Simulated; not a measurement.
# EuSbSi3, r2SCAN with spin-orbit coupling: a self-consistent calculation at fixed positions

Program: an electronic-structure code (development build), plane waves with its own PAW datasets. The cell is a known structure type with other elements put in, then strained and with its atoms displaced. It was generated, and needn't be a real material.

## Input

Lengths are in Å, energies in eV and positions fractional. Keys for the starting density, mixing and convergence are left out.

```yaml
crystal:
  lattice:
    - [-0.049452, 4.352503, -0.009596]
    - [4.42365, -0.049452, -0.011779]
    - [2.201882, 2.163569, -5.711067]
  atoms:
    - { symbol: Eu, position: [0.113488, 0.14392, 0.723593], spin: 7, spin_axis: [-0.01136, 0.99993, -0.0022] }
    - { symbol: Sb, position: [0.535082, 0.530785, 0.949138] }
    - { symbol: Si, position: [0.922735, 0.426975, 0.184045] }
    - { symbol: Si, position: [0.397524, 0.897313, 0.196176] }
    - { symbol: Si, position: [0.748665, 0.770741, 0.506025] }
kpoints:
  mp_grid: { grid: [5, 5, 3], shift: [0.5, 0.5, 0.5] }
magnetization:
  noncollinear: true
  spin_orbit: true
scf:
  occupations: { method: fermi_dirac, width: 0.0863 }
hamiltonian:
  pseudopotentials: { kind: paw_fr }
  xc: r2scan
basis:
  ecutwfc: 500
```

## Result

- Free energy: -17165.0618 eV per cell, -3433.0124 eV per atom (its zero depends on the PAW datasets)
- Energy extrapolated to zero smearing: -17165.0156 eV per cell
- Valence electrons: 44
- k-points at the start of the run: 75
- Spin: spinor wavefunctions
- Total spin moment of the cell: about (-0.1, 7.2, 0.0) μB

Electrons near each atom are the smooth valence density's integral over a sphere (radii in Å: Eu 1.40, Sb 1.40, Si 1.40). The spheres may overlap, only waves up to 11 Å⁻¹ are summed, and the values aren't ionic charges. The spin moments are the program's own, under a smooth weight round each atom that overlaps its neighbours', so an atom can show some of a neighbour's spin and they needn't add up to the total.

| Atom | Electrons | Spin moment (x, y, z), μB |
|---|---|---|
| Eu 1 | 14.80 | -0.07, 6.44, -0.01 |
| Sb 2 | 13.46 | 0.00, 0.00, 0.00 |
| Si 3 | 3.22 | 0.00, 0.03, 0.00 |
| Si 4 | 3.17 | 0.00, 0.02, 0.00 |
| Si 5 | 3.18 | 0.00, 0.03, 0.00 |

Long-wave Fourier components of the smooth valence density, as its integral over the cell times exp(-iG·r), in electrons:

| h k l | d, Å | Re | Im |
|---|---|---|---|
| 0 0 1 | 5.700 | 8.89 | 12.7 |
| 0 1 1 | 4.131 | -2.95 | 5.76 |
| 0 1 0 | 4.116 | -3.20 | -5.05 |
| 1 0 1 | 4.072 | -4.77 | 7.04 |
| 1 0 0 | 4.060 | -1.35 | -3.70 |
| 1 -1 0 | 3.138 | 17.9 | 1.81 |
| 1 1 1 | 3.067 | 17.7 | 0.33 |
| 0 1 2 | 2.890 | -15.4 | 2.29 |
| 0 1 -1 | 2.875 | -16.0 | -1.25 |
| 1 0 2 | 2.869 | -16.4 | 0.90 |
| 1 0 -1 | 2.856 | -14.2 | -2.42 |
| 0 0 2 | 2.850 | -2.28 | 0.73 |
| 1 -1 -1 | 2.749 | 6.67 | -13.3 |
| 1 -1 1 | 2.748 | 3.41 | 12.1 |

This state isn't known to be the ground state.
